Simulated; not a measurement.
# O8F2Li2Os, r2SCAN: a self-consistent calculation at fixed positions

Program: an electronic-structure code (development build), plane waves with its own PAW datasets. The cell is a crystal's, with a point defect. It was generated, and needn't be a real material.

## Input

Lengths are in Å, energies in eV and positions fractional. Keys for the starting density, mixing and convergence are left out.

```yaml
crystal:
  lattice:
    - [4.908992, -0.009341, 0.006394]
    - [2.196808, 4.93776, 0.000142]
    - [0.410448, 1.90932, 5.343535]
  atoms:
    - { symbol: O, position: [0.252502, 0.260034, 0.076199] }
    - { symbol: O, position: [0.767157, 0.708273, 0.913382] }
    - { symbol: F, position: [0.299478, 0.88145, 0.363507] }
    - { symbol: F, position: [0.758001, 0.022682, 0.665293] }
    - { symbol: Li, position: [0.503507, 0.512563, 0.006339] }
    - { symbol: O, position: [0.852792, 0.26552, 0.345897] }
    - { symbol: O, position: [0.155231, 0.753623, 0.666995] }
    - { symbol: Os, position: [0.989913, 0.519102, 0.205723] }
    - { symbol: Li, position: [0.06436, 0.43432, 0.759915] }
    - { symbol: O, position: [0.271912, 0.703734, 0.200741] }
    - { symbol: O, position: [0.824129, 0.230719, 0.815466] }
    - { symbol: O, position: [0.679902, 0.780952, 0.436651] }
    - { symbol: O, position: [0.339735, 0.226586, 0.570829] }
kpoints:
  mp_grid: { grid: [4, 4, 4], shift: [0.0, 0.0, 0.0] }
magnetization:
  spin_polarized: false
scf:
  occupations: { method: fermi_dirac }
  lower_state_search: "off"
hamiltonian:
  pseudopotentials: { kind: paw }
  xc: r2scan
basis:
  ecutwfc: 500
```

## Result

- Free energy: -17944.0398 eV per cell, -1380.3108 eV per atom (its zero depends on the PAW datasets)
- Energy extrapolated to zero smearing: -17943.9152 eV per cell
- Valence electrons: 84
- k-points at the start of the run: 36
- Spin: not polarised

Electrons near each atom are the smooth valence density's integral over a sphere (radii in Å: O 0.95, F 0.96, Li 1.40, Os 1.40). The spheres may overlap, only waves up to 11 Å⁻¹ are summed, and the values aren't ionic charges.

| Atom | Electrons |
|---|---|
| O 1 | 5.68 |
| O 2 | 5.70 |
| F 3 | 6.51 |
| F 4 | 6.47 |
| Li 5 | 3.73 |
| O 6 | 5.72 |
| O 7 | 5.30 |
| Os 8 | 16.03 |
| Li 9 | 4.58 |
| O 10 | 5.57 |
| O 11 | 5.30 |
| O 12 | 5.32 |
| O 13 | 5.32 |

Long-wave Fourier components of the smooth valence density, as its integral over the cell times exp(-iG·r), in electrons:

| h k l | d, Å | Re | Im |
|---|---|---|---|
| 0 0 1 | 5.344 | -3.66 | -8.58 |
| 0 1 0 | 4.654 | -6.83 | 3.40 |
| 1 0 0 | 4.477 | 13.1 | -0.24 |
| 0 1 1 | 4.297 | -8.40 | 10.4 |
| 1 1 0 | 4.181 | -9.63 | -0.37 |
| 1 1 1 | 3.744 | -15.6 | 6.51 |
| 1 0 -1 | 3.563 | 14.6 | 4.02 |
| 1 0 1 | 3.314 | -6.20 | -3.11 |
| 0 1 -1 | 3.040 | -16.9 | -12.0 |
| 1 1 -1 | 2.974 | 7.02 | -5.79 |
| 0 1 2 | 2.751 | 1.25 | 2.19 |
| 1 -1 0 | 2.723 | -11.3 | 4.60 |
| 1 -1 -1 | 2.704 | 7.16 | -10.1 |
| 0 0 2 | 2.672 | -9.54 | -2.66 |

This state isn't known to be the ground state.
